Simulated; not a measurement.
# Ir2Si6La2, PBE: a self-consistent calculation at fixed positions

Program: an electronic-structure code (development build), plane waves with its own PAW datasets. The cell matches entry 1542191 of the Crystallography Open Database, at 0.998 times its volume per atom.

## Input

Lengths are in Å, energies in eV and positions fractional. Keys for the starting density, mixing and convergence are left out.

```yaml
crystal:
  lattice:
    - [0.0, 0.0, 9.82970065]
    - [-4.2783877, 4.2783877, 0.0]
    - [2.13919385, 2.13919385, -4.91485032]
  atoms:
    - { symbol: Ir, position: [0.0, 0.0, 0.0] }
    - { symbol: Ir, position: [0.5, 0.5, 0.0] }
    - { symbol: Si, position: [0.2599, 0.5, 0.0] }
    - { symbol: Si, position: [0.7599, 0.0, 0.0] }
    - { symbol: Si, position: [0.3588, 0.25, 0.5] }
    - { symbol: Si, position: [0.8588, 0.75, 0.5] }
    - { symbol: Si, position: [0.3588, 0.75, 0.5] }
    - { symbol: Si, position: [0.8588, 0.25, 0.5] }
    - { symbol: La, position: [0.3455, 0.0, 0.0] }
    - { symbol: La, position: [0.8455, 0.5, 0.0] }
kpoints:
  mp_grid: { grid: [4, 3, 6], shift: [0.0, 0.5, 0.0] }
magnetization:
  spin_polarized: true
scf:
  occupations: { method: cold, width: 0.0231 }
hamiltonian:
  pseudopotentials: { kind: paw }
  xc: pbe
basis:
  ecutwfc: 420
```

## Result

- Free energy: -40194.1106 eV per cell, -4019.4111 eV per atom (its zero depends on the PAW datasets)
- Energy extrapolated to zero smearing: -40194.1108 eV per cell
- Valence electrons: 80
- k-points at the start of the run: 28
- Spin: collinear, with every site's spin moment under 0.01 μB

Electrons near each atom are the smooth valence density's integral over a sphere (radii in Å: Ir 1.40, Si 1.40, La 1.40). The spheres may overlap, only waves up to 11 Å⁻¹ are summed, and the values aren't ionic charges.

| Atom | Electrons |
|---|---|
| Ir 1 | 16.38 |
| Ir 2 | 16.38 |
| Si 3 | 3.62 |
| Si 4 | 3.62 |
| Si 5 | 3.63 |
| Si 6 | 3.63 |
| Si 7 | 3.63 |
| Si 8 | 3.63 |
| La 9 | 8.27 |
| La 10 | 8.27 |

Long-wave Fourier components of the smooth valence density, as its integral over the cell times exp(-iG·r), in electrons:

| h k l | d, Å | Re | Im |
|---|---|---|---|
| 2 0 -1 | 4.915 | 19.3 | 4.43 |
| 1 1 0 | 3.923 | 18.4 | -5.85 |
| 1 -1 0 | 3.923 | 18.4 | -5.85 |
| 1 1 -1 | 3.923 | 18.4 | -5.85 |
| 1 -1 -1 | 3.923 | 18.4 | -5.85 |
| 0 0 1 | 3.025 | 26.0 | 0.00 |
| 0 2 0 | 3.025 | 25.9 | 0.00 |
| 3 1 -1 | 2.601 | 22.6 | -2.71 |
| 3 -1 -1 | 2.601 | 22.6 | -2.71 |
| 3 1 -2 | 2.601 | 22.6 | -2.72 |
| 3 -1 -2 | 2.601 | 22.6 | -2.72 |
| 2 0 0 | 2.576 | 12.9 | 7.96 |
| 2 2 -1 | 2.576 | 12.9 | 7.94 |
| 2 -2 -1 | 2.576 | 12.9 | 7.94 |

This state isn't known to be the ground state.
